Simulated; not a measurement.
# NdFeO2, r2SCAN: a self-consistent calculation at fixed positions

Program: an electronic-structure code (development build), plane waves with its own PAW datasets. The cell is a known structure type with other elements put in, at an estimated volume. It was generated, and needn't be a real material.

## Input

Lengths are in Å, energies in eV and positions fractional. Keys for the starting density, mixing and convergence are left out.

```yaml
crystal:
  lattice:
    - [3.89762576, 0.0, 0.0]
    - [0.0, 3.89762576, 0.0]
    - [0.0, 0.0, 3.3934533]
  atoms:
    - { symbol: Nd, position: [0.5, 0.5, 0.5], spin: 3.0 }
    - { symbol: Fe, position: [0.0, 0.0, 0.0], spin: 4.0 }
    - { symbol: O, position: [0.5, 0.0, 0.0] }
    - { symbol: O, position: [0.0, 0.5, 0.0] }
kpoints:
  mp_grid: { grid: [5, 5, 5], shift: [0.0, 0.0, 0.5] }
magnetization:
  spin_polarized: true
scf:
  occupations: { method: fermi_dirac, width: 0.0232 }
hamiltonian:
  pseudopotentials: { kind: paw }
  xc: r2scan
basis:
  ecutwfc: 500
```

## Result

- Free energy: -12972.6303 eV per cell, -3243.1576 eV per atom (its zero depends on the PAW datasets)
- Energy extrapolated to zero smearing: -12972.6272 eV per cell
- Valence electrons: 42
- k-points at the start of the run: 63 (the crystal's symmetry wasn't imposed)
- Spin: collinear
- Total spin moment of the cell: about -0.2 μB

Electrons near each atom are the smooth valence density's integral over a sphere (radii in Å: Nd 1.40, Fe 1.40, O 0.95). The spheres may overlap, only waves up to 11 Å⁻¹ are summed, and the values aren't ionic charges. The spin moments are the program's own, from other spheres that don't overlap.

| Atom | Electrons | Spin moment, μB |
|---|---|---|
| Nd 1 | 11.57 | -3.29 |
| Fe 2 | 16.16 | 2.94 |
| O 3 | 5.77 | 0.12 |
| O 4 | 5.77 | 0.12 |

Long-wave Fourier components of the smooth valence density, as its integral over the cell times exp(-iG·r), in electrons:

| h k l | d, Å | Re | Im |
|---|---|---|---|
| 0 1 0 | 3.898 | 4.24 | 0.00 |
| 1 0 0 | 3.898 | 4.24 | 0.00 |
| 0 0 1 | 3.393 | 14.1 | 0.00 |
| 1 1 0 | 2.756 | 8.23 | 0.00 |
| 1 -1 0 | 2.756 | 8.31 | 0.00 |
| 0 1 1 | 2.559 | 15.6 | 0.00 |
| 0 1 -1 | 2.559 | 15.5 | 0.00 |
| 1 0 1 | 2.559 | 15.5 | 0.00 |
| 1 0 -1 | 2.559 | 15.5 | 0.00 |
| 1 1 1 | 2.139 | -1.54 | 0.00 |
| 1 1 -1 | 2.139 | -1.53 | 0.00 |
| 1 -1 1 | 2.139 | -1.53 | 0.00 |
| 1 -1 -1 | 2.139 | -1.52 | 0.00 |
| 0 2 0 | 1.949 | 17.2 | 0.00 |

This state isn't known to be the ground state. An open f shell has many self-consistent states, and a run often ends in a higher one.
